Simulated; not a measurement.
# CaO3Co, PBE +U with spin-orbit coupling: a self-consistent calculation at fixed positions

Program: an electronic-structure code (development build), plane waves with its own PAW datasets. The cell is a crystal's, with a point defect. It was generated, and needn't be a real material.

## Input

Lengths are in Å, energies in eV and positions fractional. Keys for the starting density, mixing and convergence are left out.

```yaml
crystal:
  lattice:
    - [3.675033, -0.03271, -0.007992]
    - [-0.03271, 3.774004, -0.013192]
    - [-0.007992, -0.013192, 3.768717]
  atoms:
    - { symbol: Ca, position: [0.988313, 0.00309, 0.010733] }
    - { symbol: O, position: [0.51224, 0.515784, 0.0148] }
    - { symbol: O, position: [0.010565, 0.467173, 0.492019] }
    - { symbol: O, position: [0.514594, 0.998384, 0.508977] }
    - { symbol: Co, position: [0.508834, 0.498997, 0.487861], spin: 3, spin_axis: [-0.00212, -0.0035, 0.99999] }
kpoints:
  mp_grid: { grid: [5, 5, 5], shift: [0.0, 0.0, 0.5] }
magnetization:
  noncollinear: true
  spin_orbit: true
scf:
  occupations: { method: cold, width: 0.0531 }
hamiltonian:
  pseudopotentials: { kind: paw_fr }
  xc: pbe
  hubbard:
    projectors: all-electron-ortho-atomic
    sites: [{ species: Co, l: d, u_eff: 5.63 }]
basis:
  ecutwfc: 420
```

## Result

- Free energy: -8642.8700 eV per cell, -1728.5740 eV per atom (its zero depends on the PAW datasets)
- Energy extrapolated to zero smearing: -8642.8703 eV per cell
- Valence electrons: 45
- k-points at the start of the run: 125
- Spin: spinor wavefunctions
- Total spin moment of the cell: about (0.5, -0.4, 0.8) μB

Electrons near each atom are the smooth valence density's integral over a sphere (radii in Å: Ca 1.40, O 0.95, Co 1.39). The spheres may overlap, only waves up to 11 Å⁻¹ are summed, and the values aren't ionic charges. The spin moments are the program's own, under a smooth weight round each atom that overlaps its neighbours', so an atom can show some of a neighbour's spin and they needn't add up to the total.

| Atom | Electrons | Spin moment (x, y, z), μB |
|---|---|---|
| Ca 1 | 8.45 | 0.00, 0.00, 0.01 |
| O 2 | 5.69 | -0.04, 0.04, -0.05 |
| O 3 | 5.69 | -0.02, 0.02, -0.05 |
| O 4 | 5.66 | -0.05, 0.04, -0.09 |
| Co 5 | 18.19 | 0.77, -0.70, 1.27 |

Eigenvalues of the Hubbard occupation matrices (spin and orbital together):

- Co 5 3d: 0.13 0.25 0.27 0.73 0.78 0.99 0.99 0.99 0.99 1.00

Long-wave Fourier components of the smooth valence density, as the integral over the cell of the density times exp(-iG·r), in electrons:

| h k l | d, Å | Re | Im |
|---|---|---|---|
| 0 1 0 | 3.773 | -11.8 | -0.70 |
| 0 0 1 | 3.769 | -12.0 | -1.93 |
| 1 0 0 | 3.675 | -11.9 | 1.75 |
| 0 1 -1 | 2.676 | 12.4 | -0.18 |
| 0 1 1 | 2.657 | 12.4 | 2.56 |
| 1 -1 0 | 2.656 | 12.6 | 1.39 |
| 1 0 -1 | 2.637 | 12.3 | -0.55 |
| 1 0 1 | 2.625 | 12.4 | 0.44 |
| 1 1 0 | 2.610 | 12.3 | -1.25 |
| 1 -1 1 | 2.173 | 3.79 | -1.57 |
| 1 -1 -1 | 2.169 | 3.69 | 1.23 |
| 1 1 -1 | 2.154 | 3.85 | 1.70 |
| 1 1 1 | 2.138 | 3.53 | -1.05 |
| 0 2 0 | 1.887 | 20.3 | 0.61 |

This state isn't known to be the ground state.
